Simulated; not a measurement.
# ZrSe, PBE: a self-consistent calculation at fixed positions

Program: an electronic-structure code (development build), plane waves with its own PAW datasets. The cell is a crystal's, with a point defect. It was generated, and needn't be a real material.

## Input

Lengths are in Å, energies in eV and positions fractional. Keys for the starting density, mixing and convergence are left out.

```yaml
crystal:
  lattice:
    - [1.800886, 3.142201, -0.004059]
    - [-1.820992, 3.153809, 0.007195]
    - [-0.018137, 0.002918, 5.842351]
  atoms:
    - { symbol: Zr, position: [0.983137, 0.968018, 0.003728] }
    - { symbol: Se, position: [0.63668, 0.65299, 0.734824] }
kpoints:
  mp_grid: { grid: [6, 6, 3], shift: [0.0, 0.0, 0.0] }
magnetization:
  spin_polarized: true
scf:
  occupations: { method: fermi_dirac }
hamiltonian:
  pseudopotentials: { kind: paw }
  xc: pbe
basis:
  ecutwfc: 420
```

## Result

- Free energy: -9653.5607 eV per cell, -4826.7804 eV per atom (its zero depends on the PAW datasets)
- Energy extrapolated to zero smearing: -9653.5329 eV per cell
- Valence electrons: 28
- k-points at the start of the run: 56
- Spin: collinear
- Total spin moment of the cell: about 1.6 μB

Electrons near each atom are the smooth valence density's integral over a sphere (radii in Å: Zr 1.40, Se 1.40). The spheres may overlap, only waves up to 11 Å⁻¹ are summed, and the values aren't ionic charges. The spin moments are the program's own, from other spheres that don't overlap.

| Atom | Electrons | Spin moment, μB |
|---|---|---|
| Zr 1 | 9.99 | 0.60 |
| Se 2 | 15.14 | 0.03 |

Long-wave Fourier components of the smooth valence density, as its integral over the cell times exp(-iG·r), in electrons:

| h k l | d, Å | Re | Im |
|---|---|---|---|
| 0 0 1 | 5.842 | 8.24 | 14.1 |
| 0 1 0 | 3.148 | -0.44 | 10.4 |
| 1 1 0 | 3.148 | 3.05 | -9.04 |
| 1 0 0 | 3.131 | -1.28 | 9.12 |
| 0 0 2 | 2.921 | -4.66 | -2.14 |
| 0 1 1 | 2.778 | -2.63 | -5.61 |
| 1 1 1 | 2.772 | 15.3 | -0.02 |
| 1 1 -1 | 2.770 | -4.63 | 5.09 |
| 1 0 -1 | 2.765 | 13.7 | 6.57 |
| 0 1 -1 | 2.765 | 14.2 | 6.18 |
| 1 0 1 | 2.754 | -1.84 | -6.86 |
| 0 1 2 | 2.148 | 9.60 | -5.28 |
| 1 1 2 | 2.142 | 4.12 | 9.20 |
| 1 0 -2 | 2.141 | 7.81 | -6.57 |

This state isn't known to be the ground state.
